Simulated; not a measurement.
# H4K2N2, r2SCAN: a self-consistent calculation at fixed positions

Program: an electronic-structure code (development build), plane waves with its own PAW datasets. The cell is strained, with displaced atoms. It was generated, and needn't be a real material.

## Input

Lengths are in Å, energies in eV and positions fractional. Keys for the starting density, mixing and convergence are left out.

```yaml
crystal:
  lattice:
    - [4.523535, -3.2e-05, 0.000923]
    - [-2.8e-05, 3.84944, 0.000243]
    - [-0.619058, 0.00039, 6.105908]
  atoms:
    - { symbol: H, position: [0.289125, 0.032961, 0.88653] }
    - { symbol: H, position: [0.7166, 0.562491, 0.124876] }
    - { symbol: H, position: [0.706554, 0.957528, 0.109592] }
    - { symbol: H, position: [0.295169, 0.441759, 0.867047] }
    - { symbol: K, position: [0.232933, 0.25845, 0.309673] }
    - { symbol: K, position: [0.770766, 0.719003, 0.702744] }
    - { symbol: "N", position: [0.296431, 0.255435, 0.788002] }
    - { symbol: "N", position: [0.688256, 0.733207, 0.216856] }
kpoints:
  mp_grid: { grid: [4, 5, 3], shift: [0.0, 0.0, 0.5] }
magnetization:
  spin_polarized: false
scf:
  occupations: { method: fermi_dirac }
  lower_state_search: "off"
hamiltonian:
  pseudopotentials: { kind: paw }
  xc: r2scan
basis:
  ecutwfc: 500
```

## Result

- Free energy: -3920.2286 eV per cell, -490.0286 eV per atom (its zero depends on the PAW datasets)
- Energy extrapolated to zero smearing: -3920.2286 eV per cell
- Valence electrons: 32
- k-points at the start of the run: 31
- Spin: not polarised

Electrons near each atom are the smooth valence density's integral over a sphere (radii in Å: H 0.66, K 1.40, N 1.02). The spheres may overlap, only waves up to 11 Å⁻¹ are summed, and the values aren't ionic charges.

| Atom | Electrons |
|---|---|
| H 1 | 0.92 |
| H 2 | 1.28 |
| H 3 | 0.86 |
| H 4 | 1.32 |
| K 5 | 7.84 |
| K 6 | 7.84 |
| N 7 | 5.35 |
| N 8 | 5.28 |

Long-wave Fourier components of the smooth valence density, as the integral over the cell of the density times exp(-iG·r), in electrons:

| h k l | d, Å | Re | Im |
|---|---|---|---|
| 0 0 1 | 6.106 | -0.42 | 0.20 |
| 1 0 0 | 4.501 | -2.16 | -0.16 |
| 0 1 0 | 3.849 | -2.02 | -0.11 |
| 1 0 -1 | 3.811 | 0.28 | -0.15 |
| 1 0 1 | 3.460 | -3.23 | 0.79 |
| 0 1 1 | 3.256 | -1.48 | -0.11 |
| 0 1 -1 | 3.256 | 2.33 | 0.83 |
| 0 0 2 | 3.053 | -14.6 | 0.81 |
| 1 -1 0 | 2.925 | 17.1 | -0.71 |
| 1 1 0 | 2.925 | -17.1 | -1.13 |
| 1 -1 -1 | 2.708 | -5.00 | 0.17 |
| 1 1 -1 | 2.708 | 3.93 | 0.37 |
| 1 0 -2 | 2.654 | -8.95 | -0.39 |
| 1 1 1 | 2.574 | -1.31 | -0.20 |

This state isn't known to be the ground state.
